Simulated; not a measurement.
# RhIr2ScB, r2SCAN: a self-consistent calculation at fixed positions

Program: an electronic-structure code (development build), plane waves with its own PAW datasets. The cell is a crystal's, with a point defect. It was generated, and needn't be a real material.

## Input

Lengths are in Å, energies in eV and positions fractional. Keys for the starting density, mixing and convergence are left out.

```yaml
crystal:
  lattice:
    - [3.94503, 0.021859, -0.051979]
    - [0.021859, 3.909206, -0.039426]
    - [-0.051979, -0.039426, 3.92367]
  atoms:
    - { symbol: Rh, position: [0.003419, 0.492751, 0.507062] }
    - { symbol: Ir, position: [0.500878, 0.006467, 0.492205] }
    - { symbol: Ir, position: [0.479349, 0.510225, 0.016831] }
    - { symbol: Sc, position: [0.006507, 0.011156, 0.996187] }
    - { symbol: B, position: [0.495662, 0.497225, 0.510746] }
kpoints:
  mp_grid: { grid: [5, 5, 5], shift: [0.0, 0.0, 0.5] }
magnetization:
  spin_polarized: false
scf:
  occupations: { method: fermi_dirac }
  lower_state_search: "off"
hamiltonian:
  pseudopotentials: { kind: paw }
  xc: r2scan
basis:
  ecutwfc: 500
```

## Result

- Free energy: -32612.3683 eV per cell, -6522.4737 eV per atom (its zero depends on the PAW datasets)
- Energy extrapolated to zero smearing: -32612.3374 eV per cell
- Valence electrons: 65
- k-points at the start of the run: 63
- Spin: not polarised

Electrons near each atom are the smooth valence density's integral over a sphere (radii in Å: Rh 1.40, Ir 1.40, Sc 1.40, B 1.15). The spheres may overlap, only waves up to 11 Å⁻¹ are summed, and the values aren't ionic charges.

| Atom | Electrons |
|---|---|
| Rh 1 | 16.98 |
| Ir 2 | 16.70 |
| Ir 3 | 16.69 |
| Sc 4 | 9.93 |
| B 5 | 4.55 |

Long-wave Fourier components of the smooth valence density, as its integral over the cell times exp(-iG·r), in electrons:

| h k l | d, Å | Re | Im |
|---|---|---|---|
| 1 0 0 | 3.944 | -5.89 | -2.20 |
| 0 0 1 | 3.922 | -7.05 | -1.03 |
| 0 1 0 | 3.908 | -6.98 | -0.88 |
| 1 0 -1 | 2.818 | -2.71 | -3.22 |
| 0 1 -1 | 2.796 | -1.36 | 0.91 |
| 1 1 0 | 2.791 | -2.98 | 0.20 |
| 1 -1 0 | 2.761 | -3.06 | 2.29 |
| 1 0 1 | 2.745 | -2.90 | 0.68 |
| 0 1 1 | 2.741 | -1.14 | 1.16 |
| 1 1 -1 | 2.310 | 26.4 | 0.35 |
| 1 -1 -1 | 2.263 | 25.5 | 1.77 |
| 1 -1 1 | 2.253 | 25.6 | 0.60 |
| 1 1 1 | 2.240 | 25.4 | -0.84 |
| 2 0 0 | 1.972 | 21.8 | 0.77 |

This state isn't known to be the ground state.
